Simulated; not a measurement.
# Fe4Yb2, PBE: a self-consistent calculation at fixed positions

Program: an electronic-structure code (development build), plane waves with its own PAW datasets. The cell is strained, with displaced atoms. It was generated, and needn't be a real material.

## Input

Lengths are in Å, energies in eV and positions fractional. Keys for the starting density, mixing and convergence are left out.

```yaml
crystal:
  lattice:
    - [0.005729, 3.718838, 3.714927]
    - [3.706324, 0.01129, 3.709366]
    - [3.717309, 3.724262, 0.000305]
  atoms:
    - { symbol: Fe, position: [0.622829, 0.627742, 0.594801] }
    - { symbol: Fe, position: [0.101438, 0.640214, 0.633811] }
    - { symbol: Fe, position: [0.632161, 0.657147, 0.089732] }
    - { symbol: Fe, position: [0.631735, 0.122378, 0.640699] }
    - { symbol: Yb, position: [0.002467, 0.006165, 0.011872] }
    - { symbol: Yb, position: [0.266048, 0.240787, 0.263307] }
kpoints:
  mp_grid: { grid: [4, 4, 4], shift: [0.0, 0.0, 0.0] }
magnetization:
  spin_polarized: false
scf:
  occupations: { method: fermi_dirac }
  lower_state_search: "off"
hamiltonian:
  pseudopotentials: { kind: paw }
  xc: pbe
basis:
  ecutwfc: 420
```

## Result

- Free energy: -45510.1392 eV per cell, -7585.0232 eV per atom (its zero depends on the PAW datasets)
- Energy extrapolated to zero smearing: -45509.8167 eV per cell
- Valence electrons: 112
- k-points at the start of the run: 36
- Spin: not polarised

Electrons near each atom are the smooth valence density's integral over a sphere (radii in Å: Fe 1.40, Yb 1.40). The spheres may overlap, only waves up to 11 Å⁻¹ are summed, and the values aren't ionic charges.

| Atom | Electrons |
|---|---|
| Fe 1 | 15.58 |
| Fe 2 | 15.60 |
| Fe 3 | 15.63 |
| Fe 4 | 15.63 |
| Yb 5 | 22.13 |
| Yb 6 | 22.12 |

Long-wave Fourier components of the smooth valence density, as its integral over the cell times exp(-iG·r), in electrons:

| h k l | d, Å | Re | Im |
|---|---|---|---|
| 1 1 1 | 4.293 | -0.55 | 0.93 |
| 0 0 1 | 4.293 | 0.53 | -0.08 |
| 1 0 0 | 4.284 | 0.51 | 1.53 |
| 0 1 0 | 4.276 | 4.95 | 1.73 |
| 1 0 1 | 3.716 | -2.41 | 1.85 |
| 1 1 0 | 3.712 | -3.53 | 0.15 |
| 0 1 1 | 3.709 | 0.96 | -1.32 |
| 1 1 2 | 2.631 | 30.1 | -15.1 |
| 2 1 1 | 2.628 | 29.7 | -11.7 |
| 1 0 -1 | 2.626 | 30.4 | 0.03 |
| 0 1 -1 | 2.624 | 30.6 | 3.20 |
| 1 2 1 | 2.622 | 29.6 | -7.60 |
| 1 -1 0 | 2.619 | 30.0 | -1.98 |
| 2 1 2 | 2.244 | 27.5 | -22.5 |

This state isn't known to be the ground state.
